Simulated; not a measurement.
# CdI2, a composed functional: a self-consistent calculation at fixed positions

Program: an electronic-structure code (development build), plane waves with its own PAW datasets. The cell is a known structure type with other elements put in, at an estimated volume. It was generated, and needn't be a real material.

## Input

Lengths are in Å, energies in eV and positions fractional. Keys for the starting density, mixing and convergence are left out.

```yaml
crystal:
  lattice:
    - [4.473542, 0.0, 0.0]
    - [-2.236771, 3.874205, 0.0]
    - [0.0, 0.0, 6.852229]
  atoms:
    - { symbol: Cd, position: [0.0, 0.0, 0.0] }
    - { symbol: I, position: [0.33333, 0.66667, 0.265] }
    - { symbol: I, position: [0.66667, 0.33333, 0.735] }
kpoints:
  mp_grid: { grid: [5, 5, 3], shift: [0.0, 0.0, 0.0] }
magnetization:
  spin_polarized: false
scf:
  occupations: { method: fermi_dirac, width: 0.0212 }
  lower_state_search: "off"
hamiltonian:
  pseudopotentials: { kind: paw }
  xc: { exchange: { b88: 0.4, rpw86: 0.6 }, correlation: lda }
basis:
  ecutwfc: 420
```

## Result

- Free energy: -23575.1078 eV per cell, -7858.3693 eV per atom (its zero depends on the PAW datasets)
- Energy extrapolated to zero smearing: -23575.1078 eV per cell
- Valence electrons: 54
- k-points at the start of the run: 12
- Spin: not polarised

Electrons near each atom are the smooth valence density's integral over a sphere (radii in Å: Cd 1.40, I 1.40). The spheres may overlap, only waves up to 11 Å⁻¹ are summed, and the values aren't ionic charges.

| Atom | Electrons |
|---|---|
| Cd 1 | 18.47 |
| I 2 | 15.08 |
| I 3 | 15.08 |

Long-wave Fourier components of the smooth valence density, as its integral over the cell times exp(-iG·r), in electrons:

| h k l | d, Å | Re | Im |
|---|---|---|---|
| 0 0 1 | 6.852 | 15.3 | 0.00 |
| 1 0 0 | 3.874 | 3.21 | 0.00 |
| 1 -1 0 | 3.874 | 3.21 | 0.00 |
| 0 1 0 | 3.874 | 3.21 | 0.00 |
| 0 0 2 | 3.426 | -7.58 | 0.00 |
| 1 0 1 | 3.373 | -3.77 | 0.00 |
| 1 0 -1 | 3.373 | 34.6 | 0.00 |
| 1 -1 1 | 3.373 | 34.6 | 0.00 |
| 1 -1 -1 | 3.373 | -3.77 | 0.00 |
| 0 1 1 | 3.373 | 34.6 | 0.00 |
| 0 1 -1 | 3.373 | -3.77 | 0.00 |
| 1 0 2 | 2.567 | 23.3 | 0.00 |
| 1 0 -2 | 2.567 | 17.8 | 0.00 |
| 1 -1 2 | 2.567 | 17.8 | 0.00 |

This state isn't known to be the ground state.
